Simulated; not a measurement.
# SnRh2, r2SCAN0: a self-consistent calculation at fixed positions

Program: an electronic-structure code (development build), plane waves with its own PAW datasets. The cell is a known structure type with other elements put in, at an estimated volume. It was generated, and needn't be a real material.

## Input

Lengths are in Å, energies in eV and positions fractional. Keys for the starting density, mixing and convergence are left out.

```yaml
crystal:
  lattice:
    - [1.628179, 2.820084, 0.0]
    - [-1.628179, 2.820084, 0.0]
    - [0.0, 0.0, 5.274826]
  atoms:
    - { symbol: Sn, position: [0.0, 0.0, 0.0] }
    - { symbol: Rh, position: [0.3333, 0.3334, 0.25] }
    - { symbol: Rh, position: [0.3334, 0.3333, 0.75] }
kpoints:
  mp_grid: { grid: [4, 4, 2], shift: [0, 0, 0] }
magnetization:
  spin_polarized: false
scf:
  occupations: { method: gaussian, width: 0.0518 }
hamiltonian:
  pseudopotentials: { kind: paw }
  xc: r2scan0
basis:
  ecutwfc: 500
```

## Result

The hybrid ran on the mesh above. Its free energy and density were then corrected to a 6×6×4 mesh, by adding the change that an r2SCAN run showed between the two meshes.

- Free energy: -18862.1546 eV per cell, -6287.3849 eV per atom (its zero depends on the PAW datasets)
- Valence electrons: 48
- k-points at the start of the run: 14
- Spin: not polarised

Electrons near each atom are the smooth valence density's integral over a sphere (radii in Å: Sn 1.40, Rh 1.40). The spheres may overlap, only waves up to 11 Å⁻¹ are summed, and the values aren't ionic charges.

| Atom | Electrons |
|---|---|
| Sn 1 | 13.71 |
| Rh 2 | 16.92 |
| Rh 3 | 16.92 |

Long-wave Fourier components of the smooth valence density, as the integral over the cell of the density times exp(-iG·r), in electrons:

| h k l | d, Å | Re | Im |
|---|---|---|---|
| 0 0 1 | 5.275 | 11.5 | 0.00 |
| 0 1 0 | 2.820 | -2.48 | -17.7 |
| 1 0 0 | 2.820 | -2.48 | -17.7 |
| 1 1 0 | 2.820 | -2.48 | 17.7 |
| 0 0 2 | 2.637 | -11.9 | 0.00 |
| 0 1 1 | 2.487 | 6.73 | -0.13 |
| 0 1 -1 | 2.487 | 6.73 | -0.14 |
| 1 0 1 | 2.487 | 6.73 | -0.14 |
| 1 0 -1 | 2.487 | 6.73 | -0.13 |
| 1 1 1 | 2.487 | 6.73 | 0.14 |
| 1 1 -1 | 2.487 | 6.73 | 0.14 |
| 0 1 2 | 1.926 | 11.3 | 11.0 |
| 0 1 -2 | 1.926 | 11.3 | 11.0 |
| 1 0 2 | 1.926 | 11.3 | 11.0 |

This state isn't known to be the ground state.
